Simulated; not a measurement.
# BeLiAl, r2SCAN: a self-consistent calculation at fixed positions

Program: an electronic-structure code (development build), plane waves with its own PAW datasets. The cell is a known structure type with other elements put in, then strained and with its atoms displaced. It was generated, and needn't be a real material.

## Input

Lengths are in Å, energies in eV and positions fractional. Keys for the starting density, mixing and convergence are left out.

```yaml
crystal:
  lattice:
    - [0.013362, 2.681264, 2.67066]
    - [2.706094, -0.033357, 2.717379]
    - [2.654371, 2.67626, 0.018366]
  atoms:
    - { symbol: Be, position: [0.560516, 0.490266, 0.511326] }
    - { symbol: Li, position: [0.731464, 0.743415, 0.812905] }
    - { symbol: Al, position: [0.278642, 0.260309, 0.257257] }
kpoints:
  mp_grid: { grid: [6, 6, 6], shift: [0.5, 0.0, 0.0] }
magnetization:
  spin_polarized: false
scf:
  occupations: { method: fermi_dirac }
  lower_state_search: "off"
hamiltonian:
  pseudopotentials: { kind: paw }
  xc: r2scan
basis:
  ecutwfc: 500
```

## Result

- Free energy: -837.5389 eV per cell, -279.1796 eV per atom (its zero depends on the PAW datasets)
- Energy extrapolated to zero smearing: -837.5214 eV per cell
- Valence electrons: 8
- k-points at the start of the run: 108
- Spin: not polarised

Electrons near each atom are the smooth valence density's integral over a sphere (radii in Å: Be 1.31, Li 1.40, Al 1.40). The spheres may overlap, only waves up to 11 Å⁻¹ are summed, and the values aren't ionic charges.

| Atom | Electrons |
|---|---|
| Be 1 | 2.13 |
| Li 2 | 3.26 |
| Al 3 | 2.23 |

Long-wave Fourier components of the smooth valence density, as its integral over the cell times exp(-iG·r), in electrons:

| h k l | d, Å | Re | Im |
|---|---|---|---|
| 0 1 0 | 3.151 | -0.83 | 1.28 |
| 1 1 1 | 3.099 | -0.90 | -1.06 |
| 1 0 0 | 3.078 | -0.90 | 1.64 |
| 0 0 1 | 3.071 | 0.09 | 1.25 |
| 1 0 1 | 2.695 | -1.56 | 0.34 |
| 1 1 0 | 2.684 | -1.57 | -0.35 |
| 0 1 1 | 2.673 | -1.46 | 0.64 |
| 1 2 1 | 1.917 | 1.30 | -0.24 |
| 0 1 -1 | 1.912 | 1.15 | 0.60 |
| 1 -1 0 | 1.911 | 1.29 | 0.12 |
| 2 1 1 | 1.892 | 1.28 | -0.10 |
| 1 1 2 | 1.885 | 1.00 | -0.78 |
| 1 0 -1 | 1.871 | 1.05 | 0.72 |
| 1 -1 1 | 1.638 | 0.54 | 1.37 |

This state isn't known to be the ground state.
